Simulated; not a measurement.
# Ir2Ti2S6, PBE: a self-consistent calculation at fixed positions

Program: an electronic-structure code (development build), plane waves with its own PAW datasets. The cell is a known structure type with other elements put in, then strained and with its atoms displaced. It was generated, and needn't be a real material.

## Input

Lengths are in Å, energies in eV and positions fractional. Keys for the starting density, mixing and convergence are left out.

```yaml
crystal:
  lattice:
    - [2.877271, 5.270771, -0.045833]
    - [-3.00148, 5.342483, 0.011989]
    - [-3.01308, 1.786817, 5.515552]
  atoms:
    - { symbol: Ir, position: [0.355994, 0.286383, 0.071549] }
    - { symbol: Ir, position: [0.652458, 0.710509, 0.934716] }
    - { symbol: Ti, position: [0.161142, 0.705923, 0.434692] }
    - { symbol: Ti, position: [0.864478, 0.277424, 0.566528] }
    - { symbol: S, position: [0.567221, 0.202662, 0.737126] }
    - { symbol: S, position: [0.216618, 0.837344, 0.730659] }
    - { symbol: S, position: [0.950753, 0.492249, 0.738288] }
    - { symbol: S, position: [0.437794, 0.788966, 0.266974] }
    - { symbol: S, position: [0.771294, 0.171508, 0.266667] }
    - { symbol: S, position: [0.045963, 0.519901, 0.254463] }
kpoints:
  mp_grid: { grid: [4, 4, 4], shift: [0.5, 0.0, 0.0] }
magnetization:
  spin_polarized: false
scf:
  occupations: { method: fermi_dirac }
  lower_state_search: "off"
hamiltonian:
  pseudopotentials: { kind: paw }
  xc: pbe
basis:
  ecutwfc: 420
```

## Result

- Free energy: -34287.5697 eV per cell, -3428.7570 eV per atom (its zero depends on the PAW datasets)
- Energy extrapolated to zero smearing: -34287.4791 eV per cell
- Valence electrons: 94
- k-points at the start of the run: 32
- Spin: not polarised

Electrons near each atom are the smooth valence density's integral over a sphere (radii in Å: Ir 1.40, Ti 1.40, S 1.32). The spheres may overlap, only waves up to 11 Å⁻¹ are summed, and the values aren't ionic charges.

| Atom | Electrons |
|---|---|
| Ir 1 | 15.89 |
| Ir 2 | 15.90 |
| Ti 3 | 11.57 |
| Ti 4 | 11.64 |
| S 5 | 5.55 |
| S 6 | 5.63 |
| S 7 | 5.49 |
| S 8 | 5.58 |
| S 9 | 5.54 |
| S 10 | 5.53 |

Long-wave Fourier components of the smooth valence density, as its integral over the cell times exp(-iG·r), in electrons:

| h k l | d, Å | Re | Im |
|---|---|---|---|
| 0 0 1 | 5.491 | 5.10 | -0.44 |
| 1 1 0 | 5.060 | -3.67 | 0.27 |
| 0 1 1 | 4.974 | -4.16 | 0.98 |
| 1 0 0 | 4.835 | -2.99 | -0.22 |
| 1 1 1 | 4.447 | -14.9 | 0.45 |
| 1 0 -1 | 4.369 | -11.5 | 0.06 |
| 0 1 0 | 4.366 | -11.9 | -0.05 |
| 1 1 -1 | 3.264 | -32.1 | 0.52 |
| 0 1 2 | 3.249 | -31.0 | 0.01 |
| 1 0 1 | 3.170 | -29.7 | 2.23 |
| 1 2 1 | 3.063 | 27.2 | -0.10 |
| 2 1 0 | 2.999 | 26.6 | -2.41 |
| 1 -1 -1 | 2.938 | 26.4 | -2.27 |
| 1 0 -2 | 2.792 | 1.00 | 0.50 |

This state isn't known to be the ground state.
